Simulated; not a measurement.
# Gd4Sn2S10, PBE: a self-consistent calculation at fixed positions

Program: an electronic-structure code (development build), plane waves with its own PAW datasets. The cell matches entry 2104055 of the Crystallography Open Database, at 0.984 times its volume per atom.

## Input

Lengths are in Å, energies in eV and positions fractional. Keys for the starting density, mixing and convergence are left out.

```yaml
crystal:
  lattice:
    - [7.690247, 0.0, 0.0]
    - [0.0, 11.227582, 0.0]
    - [0.0, 0.0, 3.800571]
  atoms:
    - { symbol: Gd, position: [0.46231, 0.17255, 0.5] }
    - { symbol: Gd, position: [0.53769, 0.82745, 0.5] }
    - { symbol: Gd, position: [0.96231, 0.32745, 0.5] }
    - { symbol: Gd, position: [0.03769, 0.67255, 0.5] }
    - { symbol: Sn, position: [0.0, 0.0, 0.0] }
    - { symbol: Sn, position: [0.5, 0.5, 0.0] }
    - { symbol: S, position: [0.827, 0.09066, 0.5] }
    - { symbol: S, position: [0.173, 0.90934, 0.5] }
    - { symbol: S, position: [0.327, 0.40934, 0.5] }
    - { symbol: S, position: [0.673, 0.59066, 0.5] }
    - { symbol: S, position: [0.1701, 0.19536, 0.0] }
    - { symbol: S, position: [0.8299, 0.80464, 0.0] }
    - { symbol: S, position: [0.6701, 0.30464, 0.0] }
    - { symbol: S, position: [0.3299, 0.69536, 0.0] }
    - { symbol: S, position: [0.5, 0.0, 0.0] }
    - { symbol: S, position: [0.0, 0.5, 0.0] }
kpoints:
  mp_grid: { grid: [3, 2, 5], shift: [0.0, 0.0, 0.0] }
magnetization:
  spin_polarized: false
scf:
  occupations: { method: fermi_dirac }
  lower_state_search: "off"
hamiltonian:
  pseudopotentials: { kind: paw }
  xc: pbe
basis:
  ecutwfc: 420
```

## Result

- Free energy: -58391.3449 eV per cell, -3649.4591 eV per atom (its zero depends on the PAW datasets)
- Energy extrapolated to zero smearing: -58389.7203 eV per cell
- Valence electrons: 160
- k-points at the start of the run: 12
- Spin: not polarised

Electrons near each atom are the smooth valence density's integral over a sphere (radii in Å: Gd 1.40, Sn 1.40, S 1.32). The spheres may overlap, only waves up to 11 Å⁻¹ are summed, and the values aren't ionic charges.

| Atom | Electrons |
|---|---|
| Gd 1 | 15.81 |
| Gd 2 | 15.81 |
| Gd 3 | 15.81 |
| Gd 4 | 15.81 |
| Sn 5 | 12.30 |
| Sn 6 | 12.30 |
| S 7 | 5.38 |
| S 8 | 5.38 |
| S 9 | 5.38 |
| S 10 | 5.38 |
| S 11 | 5.36 |
| S 12 | 5.36 |
| S 13 | 5.36 |
| S 14 | 5.36 |
| S 15 | 5.39 |
| S 16 | 5.39 |

Long-wave Fourier components of the smooth valence density, as its integral over the cell times exp(-iG·r), in electrons:

| h k l | d, Å | Re | Im |
|---|---|---|---|
| 1 1 0 | 6.345 | -3.15 | 0.00 |
| 1 -1 0 | 6.345 | -3.15 | 0.00 |
| 0 2 0 | 5.614 | -7.70 | 0.00 |
| 1 2 0 | 4.534 | -6.45 | 0.00 |
| 1 -2 0 | 4.534 | 6.45 | 0.00 |
| 2 0 0 | 3.845 | 55.3 | 0.00 |
| 0 0 1 | 3.801 | -23.3 | 0.00 |
| 2 1 0 | 3.638 | 14.6 | 0.00 |
| 2 -1 0 | 3.638 | -14.6 | 0.00 |
| 1 3 0 | 3.365 | 49.6 | 0.00 |
| 1 -3 0 | 3.365 | 49.6 | 0.00 |
| 1 1 1 | 3.260 | 28.7 | 0.00 |
| 1 1 -1 | 3.260 | 28.7 | 0.00 |
| 1 -1 1 | 3.260 | 28.7 | 0.00 |

This state isn't known to be the ground state.
